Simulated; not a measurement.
# Na7F8, r2SCAN: a self-consistent calculation at fixed positions

Program: an electronic-structure code (development build), plane waves with its own PAW datasets. The cell is a crystal's, with a point defect. It was generated, and needn't be a real material.

## Input

Lengths are in Å, energies in eV and positions fractional. Keys for the starting density, mixing and convergence are left out.

```yaml
crystal:
  lattice:
    - [0.0, 4.6209028, 4.6209028]
    - [4.6209028, 0.0, 4.6209028]
    - [4.6209028, 4.6209028, 0.0]
  atoms:
    - { symbol: Na, position: [0.0, 0.0, 0.5] }
    - { symbol: Na, position: [0.0, 0.5, 0.0] }
    - { symbol: Na, position: [0.0, 0.5, 0.5] }
    - { symbol: Na, position: [0.5, 0.0, 0.0] }
    - { symbol: Na, position: [0.5, 0.0, 0.5] }
    - { symbol: Na, position: [0.5, 0.5, 0.0] }
    - { symbol: Na, position: [0.5, 0.5, 0.5] }
    - { symbol: F, position: [0.25, 0.25, 0.25] }
    - { symbol: F, position: [0.25, 0.25, 0.75], spin: 0.1667 }
    - { symbol: F, position: [0.25, 0.75, 0.25], spin: 0.1667 }
    - { symbol: F, position: [0.25, 0.75, 0.75], spin: 0.1667 }
    - { symbol: F, position: [0.75, 0.25, 0.25], spin: 0.1667 }
    - { symbol: F, position: [0.75, 0.25, 0.75], spin: 0.1667 }
    - { symbol: F, position: [0.75, 0.75, 0.25], spin: 0.1667 }
    - { symbol: F, position: [0.75, 0.75, 0.75] }
kpoints:
  mp_grid: { grid: [4, 4, 4], shift: [0.0, 0.0, 0.0] }
magnetization:
  spin_polarized: true
scf:
  occupations: { method: gaussian, width: 0.0436 }
hamiltonian:
  pseudopotentials: { kind: paw }
  xc: r2scan
basis:
  ecutwfc: 500
```

## Result

- Free energy: -16915.2715 eV per cell, -1127.6848 eV per atom (its zero depends on the PAW datasets)
- Energy extrapolated to zero smearing: -16915.2613 eV per cell
- Valence electrons: 119
- k-points at the start of the run: 8
- Spin: collinear
- Total spin moment of the cell: about 1.0 μB

Electrons near each atom are the smooth valence density's integral over a sphere (radii in Å: Na 1.40, F 0.96). The spheres may overlap, only waves up to 11 Å⁻¹ are summed, and the values aren't ionic charges. The spin moments are the program's own, from other spheres that don't overlap.

| Atom | Electrons | Spin moment, μB |
|---|---|---|
| Na 1 | 8.43 | 0.00 |
| Na 2 | 8.43 | 0.00 |
| Na 3 | 8.43 | 0.00 |
| Na 4 | 8.43 | 0.00 |
| Na 5 | 8.43 | 0.00 |
| Na 6 | 8.43 | 0.00 |
| Na 7 | 8.44 | 0.00 |
| F 8 | 6.75 | 0.01 |
| F 9 | 6.67 | 0.16 |
| F 10 | 6.67 | 0.16 |
| F 11 | 6.67 | 0.16 |
| F 12 | 6.67 | 0.16 |
| F 13 | 6.67 | 0.16 |
| F 14 | 6.67 | 0.16 |
| F 15 | 6.75 | 0.01 |

Long-wave Fourier components of the smooth valence density, as its integral over the cell times exp(-iG·r), in electrons:

| h k l | d, Å | Re | Im |
|---|---|---|---|
| 0 1 0 | 5.336 | -7.81 | 0.00 |
| 1 0 0 | 5.336 | -7.81 | 0.00 |
| 1 1 1 | 5.336 | -7.81 | 0.00 |
| 0 0 1 | 5.336 | -7.81 | 0.00 |
| 0 1 1 | 4.621 | -7.70 | 0.00 |
| 1 0 1 | 4.621 | -7.70 | 0.00 |
| 1 1 0 | 4.621 | -7.70 | 0.00 |
| 1 -1 0 | 3.268 | -6.80 | 0.00 |
| 1 2 1 | 3.268 | -6.80 | 0.00 |
| 2 1 1 | 3.268 | -6.80 | 0.00 |
| 0 1 -1 | 3.268 | -6.80 | 0.00 |
| 1 0 -1 | 3.268 | -6.80 | 0.00 |
| 1 1 2 | 3.268 | -6.80 | 0.00 |
| 0 2 1 | 2.787 | -6.45 | 0.00 |

This state isn't known to be the ground state.
